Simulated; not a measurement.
# Au2Cr4Se8, r2SCAN: a self-consistent calculation at fixed positions

Program: an electronic-structure code (development build), plane waves with its own PAW datasets. The cell is a known structure type with other elements put in, then strained and with its atoms displaced. It was generated, and needn't be a real material.

## Input

Lengths are in Å, energies in eV and positions fractional. Keys for the starting density, mixing and convergence are left out.

```yaml
crystal:
  lattice:
    - [0.168026, 5.332361, 5.568706]
    - [5.299668, 0.347424, 5.389308]
    - [5.492417, 5.345711, 0.154676]
  atoms:
    - { symbol: Au, position: [0.994308, 0.99685, 0.012025] }
    - { symbol: Au, position: [0.253162, 0.253127, 0.241949] }
    - { symbol: Cr, position: [0.641325, 0.622753, 0.622664] }
    - { symbol: Cr, position: [0.130804, 0.618018, 0.625734] }
    - { symbol: Cr, position: [0.632183, 0.623735, 0.131119] }
    - { symbol: Cr, position: [0.635767, 0.124602, 0.620234] }
    - { symbol: Se, position: [0.394336, 0.398628, 0.380926] }
    - { symbol: Se, position: [0.42382, 0.861306, 0.858564] }
    - { symbol: Se, position: [0.383812, 0.378432, 0.830678] }
    - { symbol: Se, position: [0.862733, 0.425, 0.853015] }
    - { symbol: Se, position: [0.823438, 0.385671, 0.388334] }
    - { symbol: Se, position: [0.862961, 0.874816, 0.847038] }
    - { symbol: Se, position: [0.39134, 0.818397, 0.395392] }
    - { symbol: Se, position: [0.865622, 0.86377, 0.406786] }
kpoints:
  mp_grid: { grid: [3, 3, 3], shift: [0.0, 0.5, 0.5] }
magnetization:
  spin_polarized: false
scf:
  occupations: { method: fermi_dirac, width: 0.0175 }
  lower_state_search: "off"
hamiltonian:
  pseudopotentials: { kind: paw }
  xc: r2scan
basis:
  ecutwfc: 500
```

## Result

- Free energy: -83682.6804 eV per cell, -5977.3343 eV per atom (its zero depends on the PAW datasets)
- Energy extrapolated to zero smearing: -83682.6687 eV per cell
- Valence electrons: 222
- k-points at the start of the run: 14
- Spin: not polarised

Electrons near each atom are the smooth valence density's integral over a sphere (radii in Å: Au 1.40, Cr 1.40, Se 1.40). The spheres may overlap, only waves up to 11 Å⁻¹ are summed, and the values aren't ionic charges.

| Atom | Electrons |
|---|---|
| Au 1 | 17.91 |
| Au 2 | 17.84 |
| Cr 3 | 13.33 |
| Cr 4 | 13.46 |
| Cr 5 | 13.45 |
| Cr 6 | 13.53 |
| Se 7 | 15.14 |
| Se 8 | 15.11 |
| Se 9 | 15.19 |
| Se 10 | 15.22 |
| Se 11 | 15.24 |
| Se 12 | 15.16 |
| Se 13 | 15.18 |
| Se 14 | 15.23 |

Long-wave Fourier components of the smooth valence density, as its integral over the cell times exp(-iG·r), in electrons:

| h k l | d, Å | Re | Im |
|---|---|---|---|
| 1 1 1 | 6.370 | -14.9 | -14.7 |
| 0 0 1 | 6.125 | -12.7 | 10.1 |
| 1 0 0 | 6.097 | -10.9 | 14.2 |
| 0 1 0 | 5.826 | -12.4 | 11.2 |
| 1 1 0 | 5.393 | 1.80 | 2.49 |
| 0 1 1 | 5.302 | 2.80 | -1.10 |
| 1 0 1 | 5.149 | 0.55 | -1.23 |
| 2 1 1 | 3.848 | 32.2 | 1.99 |
| 1 1 2 | 3.828 | 31.5 | -0.69 |
| 1 0 -1 | 3.796 | 30.5 | -3.11 |
| 1 2 1 | 3.766 | 31.4 | 5.37 |
| 0 1 -1 | 3.611 | 30.1 | -2.80 |
| 1 -1 0 | 3.572 | 30.6 | 1.46 |
| 2 2 1 | 3.308 | 19.8 | -24.2 |

This state isn't known to be the ground state.
